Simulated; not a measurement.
# Na4HgP2, a composed functional: a self-consistent calculation at fixed positions

Program: an electronic-structure code (development build), plane waves with its own PAW datasets. The cell is strained, with displaced atoms. It was generated, and needn't be a real material.

## Input

Lengths are in Å, energies in eV and positions fractional. Keys for the starting density, mixing and convergence are left out.

```yaml
crystal:
  lattice:
    - [5.13032, 0.051497, 0.036179]
    - [-2.520562, 4.268228, -0.076931]
    - [0.031547, -2.977729, 8.523452]
  atoms:
    - { symbol: Na, position: [0.201311, 0.400575, 0.623094] }
    - { symbol: Na, position: [0.775382, 0.571022, 0.371314] }
    - { symbol: Hg, position: [0.002348, 0.022028, 0.009705] }
    - { symbol: P, position: [0.046618, 0.170285, 0.281015] }
    - { symbol: P, position: [0.926962, 0.829102, 0.728292] }
    - { symbol: Na, position: [0.384521, 0.805001, 0.197766] }
    - { symbol: Na, position: [0.599213, 0.20204, 0.797398] }
kpoints:
  mp_grid: { grid: [4, 5, 2], shift: [0.0, 0.5, 0.0] }
magnetization:
  spin_polarized: false
scf:
  occupations: { method: methfessel_paxton, width: 0.0829 }
  lower_state_search: "off"
hamiltonian:
  pseudopotentials: { kind: paw }
  xc: { exchange: r2scan, correlation: pbe }
basis:
  ecutwfc: 500
```

## Result

- Free energy: -21302.2038 eV per cell, -3043.1720 eV per atom (its zero depends on the PAW datasets)
- Energy extrapolated to zero smearing: -21302.2038 eV per cell
- Valence electrons: 66
- k-points at the start of the run: 22
- Spin: not polarised

Electrons near each atom are the smooth valence density's integral over a sphere (radii in Å: Na 1.40, Hg 1.40, P 1.39). The spheres may overlap, only waves up to 11 Å⁻¹ are summed, and the values aren't ionic charges.

| Atom | Electrons |
|---|---|
| Na 1 | 8.24 |
| Na 2 | 8.24 |
| Hg 3 | 18.78 |
| P 4 | 4.57 |
| P 5 | 4.48 |
| Na 6 | 8.24 |
| Na 7 | 8.24 |

Long-wave Fourier components of the smooth valence density, as its integral over the cell times exp(-iG·r), in electrons:

| h k l | d, Å | Re | Im |
|---|---|---|---|
| 0 0 1 | 8.481 | 10.4 | -1.20 |
| 1 0 0 | 4.376 | 13.7 | -0.07 |
| 1 -1 0 | 4.282 | 12.4 | 1.35 |
| 0 1 -1 | 4.252 | 12.2 | -0.35 |
| 0 0 2 | 4.241 | -3.22 | -1.88 |
| 1 0 -1 | 4.197 | 9.33 | 0.36 |
| 1 -1 1 | 4.161 | 9.17 | 1.44 |
| 0 1 0 | 4.033 | 9.97 | -3.31 |
| 1 0 1 | 3.640 | 7.25 | -1.33 |
| 0 1 -2 | 3.604 | 6.27 | 0.55 |
| 1 -1 -1 | 3.555 | 5.77 | 1.31 |
| 1 -1 2 | 3.357 | 36.3 | 1.60 |
| 1 0 -2 | 3.350 | 36.3 | 1.60 |
| 0 1 1 | 3.237 | 35.9 | -1.21 |

This state isn't known to be the ground state.
